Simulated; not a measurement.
# OC, HSE06: a self-consistent calculation at fixed positions

Program: an electronic-structure code (development build), plane waves with its own PAW datasets. The cell is a known structure type with other elements put in, at an estimated volume. It was generated, and needn't be a real material.

## Input

Lengths are in Å, energies in eV and positions fractional. Keys for the starting density, mixing and convergence are left out.

```yaml
crystal:
  lattice:
    - [0.0, 1.967942, 1.967942]
    - [1.967942, 0.0, 1.967942]
    - [1.967942, 1.967942, 0.0]
  atoms:
    - { symbol: O, position: [0.5, 0.5, 0.5] }
    - { symbol: C, position: [0.0, 0.0, 0.0] }
kpoints:
  mp_grid: { grid: [5, 5, 5], shift: [0, 0, 0] }
magnetization:
  spin_polarized: false
scf:
  occupations: { method: methfessel_paxton, width: 0.0314 }
hamiltonian:
  pseudopotentials: { kind: paw }
  xc: hse06
basis:
  ecutwfc: 420
```

## Result

The hybrid ran on the mesh above. Its free energy and density were then corrected to a 8×8×8 mesh, by adding the change that a PBE run showed between the two meshes.

- Free energy: -809.8922 eV per cell, -404.9461 eV per atom (its zero depends on the PAW datasets)
- Valence electrons: 10
- k-points at the start of the run: 10
- Spin: not polarised

Electrons near each atom are the smooth valence density's integral over a sphere (radii in Å: O 0.95, C 1.06). The spheres may overlap, only waves up to 11 Å⁻¹ are summed, and the values aren't ionic charges.

| Atom | Electrons |
|---|---|
| O 1 | 5.53 |
| C 2 | 3.09 |

Long-wave Fourier components of the smooth valence density, as its integral over the cell times exp(-iG·r), in electrons:

| h k l | d, Å | Re | Im |
|---|---|---|---|
| 0 1 0 | 2.272 | -2.11 | 0.00 |
| 1 0 0 | 2.272 | -2.11 | 0.00 |
| 1 1 1 | 2.272 | -2.11 | 0.00 |
| 0 0 1 | 2.272 | -2.11 | 0.00 |
| 0 1 1 | 1.968 | 3.85 | 0.00 |
| 1 0 1 | 1.968 | 3.85 | 0.00 |
| 1 1 0 | 1.968 | 3.85 | 0.00 |
| 1 1 2 | 1.391 | 1.74 | 0.00 |
| 1 -1 0 | 1.391 | 1.74 | 0.00 |
| 0 1 -1 | 1.391 | 1.74 | 0.00 |
| 1 0 -1 | 1.391 | 1.74 | 0.00 |
| 1 2 1 | 1.391 | 1.74 | 0.00 |
| 2 1 1 | 1.391 | 1.74 | 0.00 |
| 0 1 2 | 1.187 | -0.84 | 0.00 |

This state isn't known to be the ground state.
